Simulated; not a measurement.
# O6H2La2, PBE: a self-consistent calculation at fixed positions

Program: an electronic-structure code (development build), plane waves with its own PAW datasets. The cell is a known structure type with other elements put in, then strained and with its atoms displaced. It was generated, and needn't be a real material.

## Input

Lengths are in Å, energies in eV and positions fractional. Keys for the starting density, mixing and convergence are left out.

```yaml
crystal:
  lattice:
    - [6.345185, -0.113759, -0.031165]
    - [-0.091107, 5.161936, -0.039231]
    - [-1.304887, -0.007696, 3.957555]
  atoms:
    - { symbol: O, position: [0.37663, 0.262529, 0.318434] }
    - { symbol: O, position: [0.612733, 0.752545, 0.670789] }
    - { symbol: H, position: [0.254685, 0.260939, 0.001656] }
    - { symbol: H, position: [0.747563, 0.759165, 0.002483] }
    - { symbol: La, position: [0.78513, 0.239082, 0.640558] }
    - { symbol: La, position: [0.220889, 0.735755, 0.378579] }
    - { symbol: O, position: [0.180855, 0.040988, 0.845324] }
    - { symbol: O, position: [0.821865, 0.522152, 0.165432] }
    - { symbol: O, position: [0.828815, 0.966918, 0.173251] }
    - { symbol: O, position: [0.174032, 0.47297, 0.834773] }
kpoints:
  mp_grid: { grid: [3, 4, 5], shift: [0.5, 0.5, 0.5] }
magnetization:
  spin_polarized: false
scf:
  occupations: { method: fermi_dirac }
  lower_state_search: "off"
hamiltonian:
  pseudopotentials: { kind: paw }
  xc: pbe
basis:
  ecutwfc: 420
```

## Result

- Free energy: -15935.5338 eV per cell, -1593.5534 eV per atom (its zero depends on the PAW datasets)
- Energy extrapolated to zero smearing: -15935.3291 eV per cell
- Valence electrons: 60
- k-points at the start of the run: 30
- Spin: not polarised

Electrons near each atom are the smooth valence density's integral over a sphere (radii in Å: O 0.95, H 0.66, La 1.40). The spheres may overlap, only waves up to 11 Å⁻¹ are summed, and the values aren't ionic charges.

| Atom | Electrons |
|---|---|
| O 1 | 5.49 |
| O 2 | 5.50 |
| H 3 | 0.75 |
| H 4 | 0.68 |
| La 5 | 8.12 |
| La 6 | 8.14 |
| O 7 | 5.50 |
| O 8 | 5.50 |
| O 9 | 5.55 |
| O 10 | 5.56 |

Long-wave Fourier components of the smooth valence density, as its integral over the cell times exp(-iG·r), in electrons:

| h k l | d, Å | Re | Im |
|---|---|---|---|
| 1 0 0 | 6.013 | 5.00 | -0.41 |
| 0 1 0 | 5.159 | -0.71 | -0.41 |
| 1 -1 0 | 3.992 | 0.34 | 1.80 |
| 0 0 1 | 3.951 | -0.84 | -0.01 |
| 1 0 -1 | 3.924 | 5.20 | 0.07 |
| 1 1 0 | 3.843 | -0.33 | 0.56 |
| 0 1 -1 | 3.161 | -1.00 | -1.55 |
| 1 -1 -1 | 3.138 | 14.1 | -0.21 |
| 0 1 1 | 3.113 | 1.23 | -0.37 |
| 1 1 -1 | 3.109 | -14.3 | -0.48 |
| 2 0 0 | 3.006 | -18.3 | 0.52 |
| 1 0 1 | 2.905 | 8.56 | -0.31 |
| 2 0 -1 | 2.873 | -19.1 | -0.31 |
| 2 -1 0 | 2.642 | -7.92 | -0.43 |

This state isn't known to be the ground state.
